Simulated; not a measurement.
# LiGa2Pd, PBE: a self-consistent calculation at fixed positions

Program: an electronic-structure code (development build), plane waves with its own PAW datasets. The cell is strained, with displaced atoms. It was generated, and needn't be a real material.

## Input

Lengths are in Å, energies in eV and positions fractional. Keys for the starting density, mixing and convergence are left out.

```yaml
crystal:
  lattice:
    - [0.012293, 3.08759, 3.035371]
    - [3.04566, 0.009638, 3.038026]
    - [3.079231, 3.123815, -0.023932]
  atoms:
    - { symbol: Li, position: [0.021618, 0.979388, 0.973113] }
    - { symbol: Ga, position: [0.278664, 0.254931, 0.260841] }
    - { symbol: Ga, position: [0.728569, 0.79982, 0.73741] }
    - { symbol: Pd, position: [0.461157, 0.539115, 0.481563] }
kpoints:
  mp_grid: { grid: [5, 5, 5], shift: [0.0, 0.0, 0.0] }
magnetization:
  spin_polarized: false
scf:
  occupations: { method: fermi_dirac, width: 0.0438 }
  lower_state_search: "off"
hamiltonian:
  pseudopotentials: { kind: paw }
  xc: pbe
basis:
  ecutwfc: 420
```

## Result

- Free energy: -14745.3927 eV per cell, -3686.3482 eV per atom (its zero depends on the PAW datasets)
- Energy extrapolated to zero smearing: -14745.3891 eV per cell
- Valence electrons: 47
- k-points at the start of the run: 63
- Spin: not polarised

Electrons near each atom are the smooth valence density's integral over a sphere (radii in Å: Li 1.40, Ga 1.40, Pd 1.40). The spheres may overlap, only waves up to 11 Å⁻¹ are summed, and the values aren't ionic charges.

| Atom | Electrons |
|---|---|
| Li 1 | 3.05 |
| Ga 2 | 12.14 |
| Ga 3 | 12.10 |
| Pd 4 | 17.48 |

Long-wave Fourier components of the smooth valence density, as its integral over the cell times exp(-iG·r), in electrons:

| h k l | d, Å | Re | Im |
|---|---|---|---|
| 0 0 1 | 3.579 | -12.5 | -1.18 |
| 1 1 1 | 3.542 | -9.25 | -1.50 |
| 0 1 0 | 3.527 | -7.92 | 3.00 |
| 1 0 0 | 3.524 | -13.7 | -3.39 |
| 1 0 1 | 3.100 | -4.89 | 4.60 |
| 0 1 1 | 3.056 | -4.51 | 2.09 |
| 1 1 0 | 3.049 | -4.28 | 3.53 |
| 1 1 2 | 2.193 | 24.0 | -0.27 |
| 0 1 -1 | 2.183 | 23.5 | -5.55 |
| 1 0 -1 | 2.166 | 24.2 | 0.17 |
| 2 1 1 | 2.164 | 23.1 | -0.08 |
| 1 -1 0 | 2.160 | 22.5 | 5.53 |
| 1 2 1 | 2.151 | 23.1 | -5.78 |
| 1 0 2 | 1.878 | -0.52 | -2.83 |

This state isn't known to be the ground state.
